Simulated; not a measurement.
# Ga2SrH2, LDA: a self-consistent calculation at fixed positions

Program: an electronic-structure code (development build), plane waves with its own PAW datasets. The cell is a crystal's, with a point defect. It was generated, and needn't be a real material.

## Input

Lengths are in Å, energies in eV and positions fractional. Keys for the starting density, mixing and convergence are left out.

```yaml
crystal:
  lattice:
    - [2.174966, 3.773677, -0.008124]
    - [-2.185393, 3.779697, 0.001818]
    - [-0.010633, -0.003894, 4.671889]
  atoms:
    - { symbol: Ga, position: [0.37355, 0.311068, 0.489667] }
    - { symbol: Sr, position: [0.674536, 0.663239, 0.547321] }
    - { symbol: H, position: [0.320132, 0.329603, 0.097604] }
    - { symbol: H, position: [0.663867, 0.665273, 0.897676] }
    - { symbol: Ga, position: [0.995846, 0.014271, 0.986885] }
kpoints:
  mp_grid: { grid: [5, 5, 4], shift: [0.5, 0.0, 0.0] }
magnetization:
  spin_polarized: false
scf:
  occupations: { method: fermi_dirac }
  lower_state_search: "off"
hamiltonian:
  pseudopotentials: { kind: paw }
  xc: lda
basis:
  ecutwfc: 420
```

## Result

- Free energy: -10885.1927 eV per cell, -2177.0385 eV per atom (its zero depends on the PAW datasets)
- Energy extrapolated to zero smearing: -10885.1660 eV per cell
- Valence electrons: 38
- k-points at the start of the run: 51
- Spin: not polarised

Electrons near each atom are the smooth valence density's integral over a sphere (radii in Å: Ga 1.40, Sr 1.40, H 0.66). The spheres may overlap, only waves up to 11 Å⁻¹ are summed, and the values aren't ionic charges.

| Atom | Electrons |
|---|---|
| Ga 1 | 12.23 |
| Sr 2 | 8.66 |
| H 3 | 0.55 |
| H 4 | 0.69 |
| Ga 5 | 11.67 |

Long-wave Fourier components of the smooth valence density, as its integral over the cell times exp(-iG·r), in electrons:

| h k l | d, Å | Re | Im |
|---|---|---|---|
| 0 0 1 | 4.672 | -5.29 | 2.33 |
| 0 1 0 | 3.781 | 2.44 | -5.24 |
| 1 1 0 | 3.777 | 2.12 | 3.54 |
| 1 0 0 | 3.772 | -0.44 | -1.69 |
| 0 1 1 | 2.943 | 11.6 | 4.12 |
| 1 0 -1 | 2.942 | 18.9 | 2.34 |
| 1 1 -1 | 2.939 | 11.7 | -5.51 |
| 1 1 1 | 2.935 | 16.4 | -4.92 |
| 0 1 -1 | 2.934 | 16.1 | 3.66 |
| 1 0 1 | 2.928 | 14.3 | 3.28 |
| 0 0 2 | 2.336 | 18.4 | 0.52 |
| 1 2 0 | 2.183 | 18.6 | -0.87 |
| 1 -1 0 | 2.180 | 18.0 | -2.14 |
| 2 1 0 | 2.178 | 18.1 | -3.02 |

This state isn't known to be the ground state.
